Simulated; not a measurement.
# O3TiLa, HSE06: a self-consistent calculation at fixed positions

Program: an electronic-structure code (development build), plane waves with its own PAW datasets. The cell is strained, with displaced atoms. It was generated, and needn't be a real material.

## Input

Lengths are in Å, energies in eV and positions fractional. Keys for the starting density, mixing and convergence are left out.

```yaml
crystal:
  lattice:
    - [3.783724, 0.021633, -0.018533]
    - [0.021633, 3.78499, -0.056594]
    - [-0.018533, -0.056594, 3.774307]
  atoms:
    - { symbol: O, position: [0.521695, 0.504688, 0.013117] }
    - { symbol: O, position: [7.4e-05, 0.489681, 0.48747] }
    - { symbol: O, position: [0.509988, 0.0043, 0.494521] }
    - { symbol: Ti, position: [0.506265, 0.487732, 0.490361], spin: 1.0 }
    - { symbol: La, position: [0.985923, 0.989312, 0.987304] }
kpoints:
  mp_grid: { grid: [3, 3, 3], shift: [0, 0, 0] }
magnetization:
  spin_polarized: true
scf:
  occupations: { method: fermi_dirac }
hamiltonian:
  pseudopotentials: { kind: paw }
  xc: hse06
basis:
  ecutwfc: 420
```

## Result

The hybrid ran on the mesh above. Its free energy and density were then corrected to a 5×5×5 mesh, by adding the change that a PBE run showed between the two meshes.

- Free energy: -10463.1767 eV per cell, -2092.6353 eV per atom (its zero depends on the PAW datasets)
- Valence electrons: 41
- k-points at the start of the run: 14
- Spin: collinear
- Total spin moment of the cell: about 0.2 μB

Electrons near each atom are the smooth valence density's integral over a sphere (radii in Å: O 0.95, Ti 1.40, La 1.40). The spheres may overlap, only waves up to 11 Å⁻¹ are summed, and the values aren't ionic charges. The spin moments are the program's own, from other spheres that don't overlap.

| Atom | Electrons | Spin moment, μB |
|---|---|---|
| O 1 | 5.89 | 0.00 |
| O 2 | 5.88 | 0.00 |
| O 3 | 5.88 | 0.00 |
| Ti 4 | 13.01 | 0.08 |
| La 5 | 8.20 | 0.01 |

Long-wave Fourier components of the smooth valence density, as its integral over the cell times exp(-iG·r), in electrons:

| h k l | d, Å | Re | Im |
|---|---|---|---|
| 0 1 0 | 3.784 | -8.00 | -0.60 |
| 1 0 0 | 3.783 | -7.96 | 1.85 |
| 0 0 1 | 3.773 | -8.02 | -1.06 |
| 0 1 -1 | 2.712 | 5.81 | 0.05 |
| 1 1 0 | 2.690 | 5.61 | 0.17 |
| 1 0 -1 | 2.684 | 5.63 | -0.48 |
| 1 -1 0 | 2.660 | 5.52 | -0.72 |
| 1 0 1 | 2.659 | 5.63 | 1.14 |
| 0 1 1 | 2.633 | 5.34 | 2.39 |
| 1 1 -1 | 2.220 | 7.05 | -0.50 |
| 1 -1 1 | 2.189 | 6.88 | -0.12 |
| 1 1 1 | 2.162 | 6.63 | -0.64 |
| 1 -1 -1 | 2.160 | 6.83 | 0.02 |
| 0 2 0 | 1.892 | 13.9 | 0.86 |

This state isn't known to be the ground state. A hybrid can settle in a wrong state on a partly filled d or f shell, so these values are doubtful.
